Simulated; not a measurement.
# Ba2O6CuW, a composed functional: a self-consistent calculation at fixed positions

Program: an electronic-structure code (development build), plane waves with its own PAW datasets. The cell is a known structure type with other elements put in, then strained and with its atoms displaced. It was generated, and needn't be a real material.

## Input

Lengths are in Å, energies in eV and positions fractional. Keys for the starting density, mixing and convergence are left out.

```yaml
crystal:
  lattice:
    - [0.005272, 4.182386, 4.201377]
    - [4.196321, -0.002188, 4.208837]
    - [4.197625, 4.19115, -0.003492]
  atoms:
    - { symbol: Ba, position: [0.232069, 0.262548, 0.22137] }
    - { symbol: Ba, position: [0.721142, 0.774961, 0.755548] }
    - { symbol: O, position: [0.726504, 0.281257, 0.274449] }
    - { symbol: O, position: [0.267985, 0.730442, 0.247846] }
    - { symbol: O, position: [0.245921, 0.744035, 0.75536] }
    - { symbol: O, position: [0.756858, 0.244714, 0.760645] }
    - { symbol: O, position: [0.263229, 0.224826, 0.757253] }
    - { symbol: O, position: [0.731221, 0.750221, 0.228554] }
    - { symbol: Cu, position: [0.999069, 0.012241, 0.020396] }
    - { symbol: W, position: [0.508277, 0.498218, 0.48887] }
kpoints:
  mp_grid: { grid: [4, 4, 4], shift: [0.5, 0.0, 0.5] }
magnetization:
  spin_polarized: false
scf:
  occupations: { method: fermi_dirac }
  lower_state_search: "off"
hamiltonian:
  pseudopotentials: { kind: paw }
  xc: { exchange: { pbe: 0.31, slater: 0.69 }, correlation: pbe }
basis:
  ecutwfc: 420
```

## Result

- Free energy: -31607.8164 eV per cell, -3160.7816 eV per atom (its zero depends on the PAW datasets)
- Energy extrapolated to zero smearing: -31607.7495 eV per cell
- Valence electrons: 89
- k-points at the start of the run: 32
- Spin: not polarised

Electrons near each atom are the smooth valence density's integral over a sphere (radii in Å: Ba 1.40, O 0.95, Cu 1.40, W 1.40). The spheres may overlap, only waves up to 11 Å⁻¹ are summed, and the values aren't ionic charges.

| Atom | Electrons |
|---|---|
| Ba 1 | 7.35 |
| Ba 2 | 7.34 |
| O 3 | 5.70 |
| O 4 | 5.59 |
| O 5 | 5.51 |
| O 6 | 5.51 |
| O 7 | 5.55 |
| O 8 | 5.57 |
| Cu 9 | 18.50 |
| W 10 | 12.82 |

Long-wave Fourier components of the smooth valence density, as its integral over the cell times exp(-iG·r), in electrons:

| h k l | d, Å | Re | Im |
|---|---|---|---|
| 0 0 1 | 4.851 | 8.47 | -2.52 |
| 0 1 0 | 4.849 | 6.02 | -1.29 |
| 1 1 1 | 4.845 | 2.82 | -3.75 |
| 1 0 0 | 4.837 | 3.92 | 0.44 |
| 1 1 0 | 4.207 | 25.1 | -2.81 |
| 0 1 1 | 4.194 | 25.1 | 1.56 |
| 1 0 1 | 4.188 | 25.1 | -2.55 |
| 0 1 -1 | 2.972 | 19.2 | -2.07 |
| 1 2 1 | 2.972 | 19.1 | -3.80 |
| 1 0 -1 | 2.969 | 19.1 | -0.25 |
| 1 1 2 | 2.966 | 18.1 | 0.85 |
| 2 1 1 | 2.964 | 19.0 | -1.72 |
| 1 -1 0 | 2.961 | 19.1 | 1.88 |
| 1 2 0 | 2.537 | 4.95 | -1.78 |

This state isn't known to be the ground state.
